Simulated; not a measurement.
# AuTb2Si4Be6, PBE: a self-consistent calculation at fixed positions

Program: an electronic-structure code (development build), plane waves with its own PAW datasets. The cell is a known structure type with other elements put in, then strained and with its atoms displaced. It was generated, and needn't be a real material.

## Input

Lengths are in Å, energies in eV and positions fractional. Keys for the starting density, mixing and convergence are left out.

```yaml
crystal:
  lattice:
    - [2.024686, 3.317725, -0.004432]
    - [-2.022768, 3.316617, 0.014625]
    - [-0.077246, -2.187789, 16.063068]
  atoms:
    - { symbol: Au, position: [0.99232, 0.010258, 0.005526] }
    - { symbol: Tb, position: [0.314253, 0.469774, 0.281928] }
    - { symbol: Tb, position: [0.506274, 0.645311, 0.704349] }
    - { symbol: Si, position: [0.218091, 0.062554, 0.408791] }
    - { symbol: Si, position: [0.809101, 0.900097, 0.593055] }
    - { symbol: Be, position: [0.694474, 0.59133, 0.059106] }
    - { symbol: Be, position: [0.24715, 0.40654, 0.933416] }
    - { symbol: Be, position: [0.789904, 0.820123, 0.446491] }
    - { symbol: Be, position: [0.257766, 0.122833, 0.56218] }
    - { symbol: Si, position: [0.715535, 0.805657, 0.21143] }
    - { symbol: Si, position: [0.211051, 0.318781, 0.822863] }
    - { symbol: Be, position: [0.020335, 0.055127, 0.152726] }
    - { symbol: Be, position: [0.989848, 0.926696, 0.845851] }
kpoints:
  mp_grid: { grid: [5, 5, 2], shift: [0.5, 0.0, 0.5] }
magnetization:
  spin_polarized: false
scf:
  occupations: { method: fermi_dirac }
  lower_state_search: "off"
hamiltonian:
  pseudopotentials: { kind: paw }
  xc: pbe
basis:
  ecutwfc: 420
```

## Result

- Free energy: -36122.7638 eV per cell, -2778.6741 eV per atom (its zero depends on the PAW datasets)
- Energy extrapolated to zero smearing: -36121.9675 eV per cell
- Valence electrons: 85
- k-points at the start of the run: 25
- Spin: not polarised

Electrons near each atom are the smooth valence density's integral over a sphere (radii in Å: Au 1.40, Tb 1.40, Si 1.40, Be 1.31). The spheres may overlap, only waves up to 11 Å⁻¹ are summed, and the values aren't ionic charges.

| Atom | Electrons |
|---|---|
| Au 1 | 18.01 |
| Tb 2 | 17.21 |
| Tb 3 | 16.92 |
| Si 4 | 3.34 |
| Si 5 | 3.52 |
| Be 6 | 1.87 |
| Be 7 | 2.24 |
| Be 8 | 1.91 |
| Be 9 | 2.03 |
| Si 10 | 3.76 |
| Si 11 | 3.79 |
| Be 12 | 1.92 |
| Be 13 | 2.05 |

Long-wave Fourier components of the smooth valence density, as its integral over the cell times exp(-iG·r), in electrons:

| h k l | d, Å | Re | Im |
|---|---|---|---|
| 0 0 1 | 16.066 | 8.00 | -1.09 |
| 0 0 2 | 8.033 | -11.8 | -2.81 |
| 0 0 3 | 5.355 | 30.5 | 2.80 |
| 0 0 4 | 4.016 | 26.2 | 0.43 |
| 0 1 0 | 3.448 | -3.79 | 7.48 |
| 1 0 0 | 3.446 | -2.43 | -11.0 |
| 1 0 -1 | 3.424 | 27.3 | 9.40 |
| 0 1 -1 | 3.415 | 23.9 | -7.19 |
| 0 1 1 | 3.329 | 3.98 | -0.69 |
| 1 0 1 | 3.316 | 7.60 | -4.45 |
| 1 1 -1 | 3.309 | -8.65 | -3.41 |
| 1 1 0 | 3.288 | 18.6 | 2.28 |
| 1 0 -2 | 3.260 | 18.2 | 5.87 |
| 0 1 -2 | 3.242 | 21.8 | -4.68 |

This state isn't known to be the ground state.
